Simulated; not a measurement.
# Pr4Te8, PBE: a self-consistent calculation at fixed positions

Program: an electronic-structure code (development build), plane waves with its own PAW datasets. The cell is a known structure type with other elements put in, then strained and with its atoms displaced. It was generated, and needn't be a real material.

## Input

Lengths are in Å, energies in eV and positions fractional. Keys for the starting density, mixing and convergence are left out.

```yaml
crystal:
  lattice:
    - [7.076911, -0.002989, 0.10059]
    - [-0.002989, 6.810406, 0.000112]
    - [0.10059, 0.000112, 7.187659]
  atoms:
    - { symbol: Pr, position: [0.000109, 0.01038, 0.999338] }
    - { symbol: Pr, position: [0.491382, 0.987973, 0.503085] }
    - { symbol: Pr, position: [0.511956, 0.505021, 0.006948] }
    - { symbol: Pr, position: [0.999578, 0.512238, 0.507931] }
    - { symbol: Te, position: [0.361656, 0.36789, 0.361123] }
    - { symbol: Te, position: [0.140193, 0.638203, 0.879595] }
    - { symbol: Te, position: [0.870996, 0.128272, 0.641096] }
    - { symbol: Te, position: [0.629158, 0.871586, 0.132404] }
    - { symbol: Te, position: [0.645018, 0.628378, 0.648664] }
    - { symbol: Te, position: [0.872768, 0.360962, 0.130391] }
    - { symbol: Te, position: [0.145287, 0.856488, 0.362972] }
    - { symbol: Te, position: [0.369382, 0.12851, 0.856962] }
kpoints:
  mp_grid: { grid: [3, 3, 3], shift: [0.0, 0.5, 0.0] }
magnetization:
  spin_polarized: false
scf:
  occupations: { method: fermi_dirac }
  lower_state_search: "off"
hamiltonian:
  pseudopotentials: { kind: paw }
  xc: pbe
basis:
  ecutwfc: 420
```

## Result

- Free energy: -83583.6465 eV per cell, -6965.3039 eV per atom (its zero depends on the PAW datasets)
- Energy extrapolated to zero smearing: -83582.9641 eV per cell
- Valence electrons: 180
- k-points at the start of the run: 14
- Spin: not polarised

Electrons near each atom are the smooth valence density's integral over a sphere (radii in Å: Pr 1.40, Te 1.40). The spheres may overlap, only waves up to 11 Å⁻¹ are summed, and the values aren't ionic charges.

| Atom | Electrons |
|---|---|
| Pr 1 | 10.69 |
| Pr 2 | 10.64 |
| Pr 3 | 10.66 |
| Pr 4 | 10.65 |
| Te 5 | 14.28 |
| Te 6 | 14.27 |
| Te 7 | 14.26 |
| Te 8 | 14.31 |
| Te 9 | 14.34 |
| Te 10 | 14.32 |
| Te 11 | 14.33 |
| Te 12 | 14.30 |

Long-wave Fourier components of the smooth valence density, as its integral over the cell times exp(-iG·r), in electrons:

| h k l | d, Å | Re | Im |
|---|---|---|---|
| 0 0 1 | 7.186 | 2.67 | 1.11 |
| 1 0 0 | 7.075 | 0.12 | -1.20 |
| 0 1 0 | 6.810 | 0.57 | 1.87 |
| 1 0 1 | 5.114 | -2.86 | 2.14 |
| 1 0 -1 | 4.972 | 2.79 | 1.29 |
| 0 1 1 | 4.943 | 0.17 | 0.28 |
| 0 1 -1 | 4.943 | -0.37 | -2.18 |
| 1 -1 0 | 4.909 | -2.31 | 0.31 |
| 1 1 0 | 4.904 | 0.10 | -2.39 |
| 1 -1 1 | 4.090 | 5.67 | 4.31 |
| 1 1 1 | 4.088 | 7.41 | -1.95 |
| 1 -1 -1 | 4.017 | 1.45 | 0.52 |
| 1 1 -1 | 4.014 | 3.62 | -0.27 |
| 0 0 2 | 3.593 | 15.4 | -1.33 |

This state isn't known to be the ground state.
